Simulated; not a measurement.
# SnSe4Cu2HgS, r2SCAN: a self-consistent calculation at fixed positions

Program: an electronic-structure code (development build), plane waves with its own PAW datasets. The cell is a crystal's, with a point defect. It was generated, and needn't be a real material.

## Input

Lengths are in Å, energies in eV and positions fractional. Keys for the starting density, mixing and convergence are left out.

```yaml
crystal:
  lattice:
    - [-0.03842, 5.987696, 0.022228]
    - [5.966104, -0.03842, -0.001689]
    - [2.965497, 2.952867, -5.892988]
  atoms:
    - { symbol: Sn, position: [0.488817, 0.551493, 0.020701] }
    - { symbol: Se, position: [0.339477, 0.376398, 0.767598] }
    - { symbol: Se, position: [0.574054, 0.090695, 0.293831] }
    - { symbol: Se, position: [0.930469, 0.85716, 0.71292] }
    - { symbol: Se, position: [0.129428, 0.610003, 0.263932] }
    - { symbol: Cu, position: [0.756881, 0.255198, 0.48791] }
    - { symbol: Cu, position: [0.242381, 0.754993, 0.509446] }
    - { symbol: Hg, position: [0.041656, 0.015084, 0.997506] }
    - { symbol: S, position: [0.994439, 0.551684, 0.972078] }
kpoints:
  mp_grid: { grid: [4, 4, 3], shift: [0.5, 0.5, 0.0] }
magnetization:
  spin_polarized: false
scf:
  occupations: { method: gaussian, width: 0.0242 }
  lower_state_search: "off"
hamiltonian:
  pseudopotentials: { kind: paw }
  xc: r2scan
total_charge: 1
basis:
  ecutwfc: 500
```

## Result

- Free energy: -55952.7607 eV per cell, -6216.9734 eV per atom (its zero depends on the PAW datasets)
- Energy extrapolated to zero smearing: -55952.7598 eV per cell
- Valence electrons: 141
- k-points at the start of the run: 24
- Spin: not polarised

Electrons near each atom are the smooth valence density's integral over a sphere (radii in Å: Sn 1.40, Se 1.40, Cu 1.40, Hg 1.40, S 1.32). The spheres may overlap, only waves up to 11 Å⁻¹ are summed, and the values aren't ionic charges.

| Atom | Electrons |
|---|---|
| Sn 1 | 12.20 |
| Se 2 | 15.19 |
| Se 3 | 14.97 |
| Se 4 | 15.31 |
| Se 5 | 15.27 |
| Cu 6 | 18.18 |
| Cu 7 | 18.86 |
| Hg 8 | 18.68 |
| S 9 | 5.40 |

Long-wave Fourier components of the smooth valence density, as its integral over the cell times exp(-iG·r), in electrons:

| h k l | d, Å | Re | Im |
|---|---|---|---|
| 0 0 1 | 5.903 | -8.13 | -0.68 |
| 1 0 0 | 5.356 | 13.4 | -14.8 |
| 0 1 1 | 5.326 | -4.73 | -0.08 |
| 1 0 1 | 5.324 | 11.1 | 1.42 |
| 0 1 0 | 5.324 | 1.54 | 5.86 |
| 1 -1 0 | 4.253 | -13.4 | -3.79 |
| 1 1 1 | 4.199 | -12.8 | -6.06 |
| 1 -1 -1 | 3.460 | 49.3 | -40.8 |
| 1 -1 1 | 3.442 | 55.9 | 46.3 |
| 1 1 0 | 3.430 | 42.7 | 37.6 |
| 1 1 2 | 3.414 | 49.3 | -55.7 |
| 1 0 -1 | 3.300 | 1.36 | -14.7 |
| 0 1 2 | 3.286 | 17.1 | 0.22 |
| 0 1 -1 | 3.284 | -0.75 | 1.31 |

This state isn't known to be the ground state.
